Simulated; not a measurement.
# Al4Ti2Ga, r2SCAN: a self-consistent calculation at fixed positions

Program: an electronic-structure code (development build), plane waves with its own PAW datasets. The cell is a crystal's, with a point defect. It was generated, and needn't be a real material.

## Input

Lengths are in Å, energies in eV and positions fractional. Keys for the starting density, mixing and convergence are left out.

```yaml
crystal:
  lattice:
    - [0.003906, 4.256632, 0.076373]
    - [6.71825, -2.122349, 0.234097]
    - [-0.181524, -0.07777, -4.354568]
  atoms:
    - { symbol: Al, position: [0.990275, 0.009541, 0.976231] }
    - { symbol: Al, position: [0.213821, 0.357197, 0.53797] }
    - { symbol: Al, position: [0.8032, 0.623476, 0.499245] }
    - { symbol: Ti, position: [0.317803, 0.70288, 0.011363] }
    - { symbol: Ti, position: [0.630064, 0.280815, 0.012294] }
    - { symbol: Al, position: [0.512392, 0.000213, 0.50288] }
    - { symbol: Ga, position: [0.97794, 0.940859, 0.563673] }
kpoints:
  mp_grid: { grid: [5, 3, 4], shift: [0.0, 0.5, 0.0] }
magnetization:
  spin_polarized: false
scf:
  occupations: { method: fermi_dirac }
  lower_state_search: "off"
hamiltonian:
  pseudopotentials: { kind: paw }
  xc: r2scan
basis:
  ecutwfc: 500
```

## Result

- Free energy: -10954.7503 eV per cell, -1564.9643 eV per atom (its zero depends on the PAW datasets)
- Energy extrapolated to zero smearing: -10954.6671 eV per cell
- Valence electrons: 49
- k-points at the start of the run: 31
- Spin: not polarised

Electrons near each atom are the smooth valence density's integral over a sphere (radii in Å: Al 1.40, Ti 1.40, Ga 1.40). The spheres may overlap, only waves up to 11 Å⁻¹ are summed, and the values aren't ionic charges.

| Atom | Electrons |
|---|---|
| Al 1 | 2.94 |
| Al 2 | 1.93 |
| Al 3 | 2.25 |
| Ti 4 | 10.55 |
| Ti 5 | 10.64 |
| Al 6 | 2.53 |
| Ga 7 | 13.19 |

Long-wave Fourier components of the smooth valence density, as its integral over the cell times exp(-iG·r), in electrons:

| h k l | d, Å | Re | Im |
|---|---|---|---|
| 0 1 0 | 6.703 | 7.38 | 3.72 |
| 0 0 1 | 4.342 | 5.69 | 3.39 |
| 1 -1 0 | 4.056 | -0.35 | -3.70 |
| 1 0 0 | 4.055 | 1.33 | 0.01 |
| 0 1 -1 | 3.788 | -10.2 | -7.74 |
| 0 1 1 | 3.515 | -12.5 | 0.37 |
| 0 2 0 | 3.352 | -5.20 | 5.01 |
| 1 -2 0 | 3.082 | 19.5 | -4.11 |
| 1 1 0 | 3.081 | 20.7 | 7.62 |
| 1 0 -1 | 3.054 | -15.2 | -6.89 |
| 1 -1 -1 | 2.978 | -17.8 | -3.42 |
| 1 -1 1 | 2.950 | -16.5 | 5.27 |
| 1 0 1 | 2.880 | -15.6 | 1.71 |
| 0 2 -1 | 2.765 | -15.2 | -10.2 |

This state isn't known to be the ground state.
